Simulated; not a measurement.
# Sb, PBE: a self-consistent calculation at fixed positions

Program: an electronic-structure code (development build), plane waves with its own PAW datasets. The system is an isolated atom, molecule or cluster in a periodic box.

## Input

Lengths are in Å, energies in eV and positions fractional. Keys for the starting density, mixing and convergence are left out.

```yaml
crystal:
  lattice:
    - [10.377217, 0.0, 0.0]
    - [0.0, 9.606611, 0.0]
    - [0.0, 0.0, 8.37221]
  atoms:
    - { symbol: Sb, position: [0.034341, 0.252647, 0.989991] }
kpoints:
  mp_grid: { grid: [1, 1, 1], shift: [0.0, 0.0, 0.0] }
magnetization:
  spin_polarized: false
scf:
  occupations: { method: gaussian, width: 0.079 }
  lower_state_search: "off"
hamiltonian:
  pseudopotentials: { kind: paw }
  xc: pbe
basis:
  ecutwfc: 420
```

## Result

- Free energy: -6480.4836 eV per cell, -6480.4836 eV per atom (its zero depends on the PAW datasets)
- Energy extrapolated to zero smearing: -6480.4167 eV per cell
- Valence electrons: 15
- k-points at the start of the run: 1
- Spin: not polarised

Electrons near each atom are the smooth valence density's integral over a sphere (radii in Å: Sb 1.40). The spheres may overlap, only waves up to 11 Å⁻¹ are summed, and the values aren't ionic charges.

| Atom | Electrons |
|---|---|
| Sb 1 | 12.79 |

Long-wave Fourier components of the smooth valence density, as its integral over the cell times exp(-iG·r), in electrons:

| h k l | d, Å | Re | Im |
|---|---|---|---|
| 1 0 0 | 10.377 | 13.8 | -3.03 |
| 0 1 0 | 9.607 | -0.23 | -14.0 |
| 0 0 1 | 8.372 | 13.7 | 0.86 |
| 1 1 0 | 7.050 | -3.06 | -12.9 |
| 1 -1 0 | 7.050 | 2.63 | 13.0 |
| 1 0 1 | 6.516 | 12.9 | -1.98 |
| 1 0 -1 | 6.516 | 12.5 | -3.58 |
| 0 1 1 | 6.312 | 0.60 | -12.9 |
| 0 1 -1 | 6.312 | -1.03 | -12.9 |
| 1 1 1 | 5.393 | -2.07 | -12.1 |
| 1 1 -1 | 5.393 | -3.58 | -11.8 |
| 1 -1 1 | 5.393 | 1.67 | 12.2 |
| 1 -1 -1 | 5.393 | 3.18 | 11.9 |
| 2 0 0 | 5.189 | 11.0 | -5.07 |

This state isn't known to be the ground state.
